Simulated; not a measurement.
# Gd4Rb2Cu2S8, LDA: a self-consistent calculation at fixed positions

Program: an electronic-structure code (development build), plane waves with its own PAW datasets. The cell matches entry 2204096 of the Crystallography Open Database, at 0.988 times its volume per atom.

## Input

Lengths are in Å, energies in eV and positions fractional. Keys for the starting density, mixing and convergence are left out.

```yaml
crystal:
  lattice:
    - [3.987362, 0.0, 0.0]
    - [1.993681, -6.827972, 0.0]
    - [0.0, 0.0, -13.760633]
  atoms:
    - { symbol: Gd, position: [0.36584, 0.26832, 0.93801] }
    - { symbol: Gd, position: [0.63416, 0.73168, 0.43801] }
    - { symbol: Gd, position: [0.63416, 0.73168, 0.06199] }
    - { symbol: Gd, position: [0.36584, 0.26832, 0.56199] }
    - { symbol: Rb, position: [0.10763, 0.78474, 0.75] }
    - { symbol: Rb, position: [0.89237, 0.21526, 0.25] }
    - { symbol: Cu, position: [0.83481, 0.33038, 0.75] }
    - { symbol: Cu, position: [0.16519, 0.66962, 0.25] }
    - { symbol: S, position: [0.42618, 0.14764, 0.75] }
    - { symbol: S, position: [0.57382, 0.85236, 0.25] }
    - { symbol: S, position: [0.26137, 0.47726, 0.39046] }
    - { symbol: S, position: [0.73863, 0.52274, 0.89046] }
    - { symbol: S, position: [0.73863, 0.52274, 0.60954] }
    - { symbol: S, position: [0.26137, 0.47726, 0.10954] }
    - { symbol: S, position: [0.0, 0.0, 0.0] }
    - { symbol: S, position: [0.0, 0.0, 0.5] }
kpoints:
  mp_grid: { grid: [5, 3, 2], shift: [0.0, 0.0, 0.0] }
magnetization:
  spin_polarized: false
scf:
  occupations: { method: cold, width: 0.0125 }
  lower_state_search: "off"
hamiltonian:
  pseudopotentials: { kind: paw }
  xc: lda
basis:
  ecutwfc: 420
```

## Result

- Free energy: -62914.1620 eV per cell, -3932.1351 eV per atom (its zero depends on the PAW datasets)
- Energy extrapolated to zero smearing: -62914.1607 eV per cell
- Valence electrons: 176
- k-points at the start of the run: 16
- Spin: not polarised

Electrons near each atom are the smooth valence density's integral over a sphere (radii in Å: Gd 1.40, Rb 1.40, Cu 1.40, S 1.32). The spheres may overlap, only waves up to 11 Å⁻¹ are summed, and the values aren't ionic charges.

| Atom | Electrons |
|---|---|
| Gd 1 | 15.88 |
| Gd 2 | 15.88 |
| Gd 3 | 15.88 |
| Gd 4 | 15.88 |
| Rb 5 | 7.49 |
| Rb 6 | 7.49 |
| Cu 7 | 18.71 |
| Cu 8 | 18.71 |
| S 9 | 5.39 |
| S 10 | 5.39 |
| S 11 | 5.39 |
| S 12 | 5.39 |
| S 13 | 5.39 |
| S 14 | 5.39 |
| S 15 | 5.28 |
| S 16 | 5.28 |

Long-wave Fourier components of the smooth valence density, as its integral over the cell times exp(-iG·r), in electrons:

| h k l | d, Å | Re | Im |
|---|---|---|---|
| 0 0 2 | 6.880 | -1.69 | 0.00 |
| 0 1 0 | 6.828 | -25.3 | 0.00 |
| 0 1 1 | 6.116 | 46.1 | 0.00 |
| 0 1 -1 | 6.116 | -46.1 | 0.00 |
| 0 1 2 | 4.846 | 9.13 | 0.00 |
| 0 1 -2 | 4.846 | 9.13 | 0.00 |
| 1 0 0 | 3.828 | -8.82 | 0.00 |
| 1 1 0 | 3.828 | -8.82 | 0.00 |
| 0 1 3 | 3.808 | 20.6 | 0.00 |
| 0 1 -3 | 3.808 | -20.6 | 0.00 |
| 1 0 1 | 3.688 | -12.5 | 0.00 |
| 1 0 -1 | 3.688 | 12.5 | 0.00 |
| 1 1 1 | 3.688 | 12.5 | 0.00 |
| 1 1 -1 | 3.688 | -12.5 | 0.00 |

This state isn't known to be the ground state.
